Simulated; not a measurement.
# S4CdAl2, r2SCAN: a self-consistent calculation at fixed positions

Program: an electronic-structure code (development build), plane waves with its own PAW datasets. The cell is strained, with displaced atoms. It was generated, and needn't be a real material.

## Input

Lengths are in Å, energies in eV and positions fractional. Keys for the starting density, mixing and convergence are left out.

```yaml
crystal:
  lattice:
    - [0.076108, 5.726201, 0.065365]
    - [5.752547, 0.076108, 0.075719]
    - [2.844106, 2.840536, -5.013601]
  atoms:
    - { symbol: S, position: [0.384763, 0.370088, 0.765874] }
    - { symbol: S, position: [0.608927, 0.084036, 0.265377] }
    - { symbol: S, position: [0.865718, 0.880435, 0.757893] }
    - { symbol: S, position: [0.082537, 0.607934, 0.247749] }
    - { symbol: Cd, position: [0.503919, 0.47563, 0.03018] }
    - { symbol: Al, position: [0.776583, 0.232995, 0.494591] }
    - { symbol: Al, position: [0.98348, 0.016593, 0.01489] }
kpoints:
  mp_grid: { grid: [4, 4, 4], shift: [0.0, 0.0, 0.5] }
magnetization:
  spin_polarized: false
scf:
  occupations: { method: fermi_dirac }
  lower_state_search: "off"
hamiltonian:
  pseudopotentials: { kind: paw }
  xc: r2scan
basis:
  ecutwfc: 500
```

## Result

- Free energy: -12978.9515 eV per cell, -1854.1359 eV per atom (its zero depends on the PAW datasets)
- Energy extrapolated to zero smearing: -12978.9515 eV per cell
- Valence electrons: 50
- k-points at the start of the run: 32
- Spin: not polarised

Electrons near each atom are the smooth valence density's integral over a sphere (radii in Å: S 1.32, Cd 1.40, Al 1.40). The spheres may overlap, only waves up to 11 Å⁻¹ are summed, and the values aren't ionic charges.

| Atom | Electrons |
|---|---|
| S 1 | 5.36 |
| S 2 | 5.48 |
| S 3 | 5.44 |
| S 4 | 5.46 |
| Cd 5 | 18.93 |
| Al 6 | 2.19 |
| Al 7 | 2.11 |

Long-wave Fourier components of the smooth valence density, as its integral over the cell times exp(-iG·r), in electrons:

| h k l | d, Å | Re | Im |
|---|---|---|---|
| 0 0 1 | 5.082 | 17.0 | -3.34 |
| 0 1 0 | 5.062 | -14.6 | -3.82 |
| 1 0 0 | 5.037 | -15.2 | 3.01 |
| 0 1 1 | 4.948 | -15.4 | 1.65 |
| 1 0 1 | 4.939 | -14.8 | 0.94 |
| 1 1 1 | 4.110 | 15.2 | 2.10 |
| 1 -1 0 | 4.005 | 15.3 | -2.26 |
| 1 1 0 | 3.252 | 13.0 | 13.7 |
| 1 -1 1 | 3.149 | 14.6 | 6.32 |
| 1 1 2 | 3.142 | 15.1 | -14.7 |
| 1 -1 -1 | 3.142 | 15.4 | -11.3 |
| 0 1 -1 | 2.953 | -12.9 | -4.22 |
| 1 0 -1 | 2.945 | -13.0 | -2.11 |
| 1 0 2 | 2.887 | -11.9 | 4.13 |

This state isn't known to be the ground state.
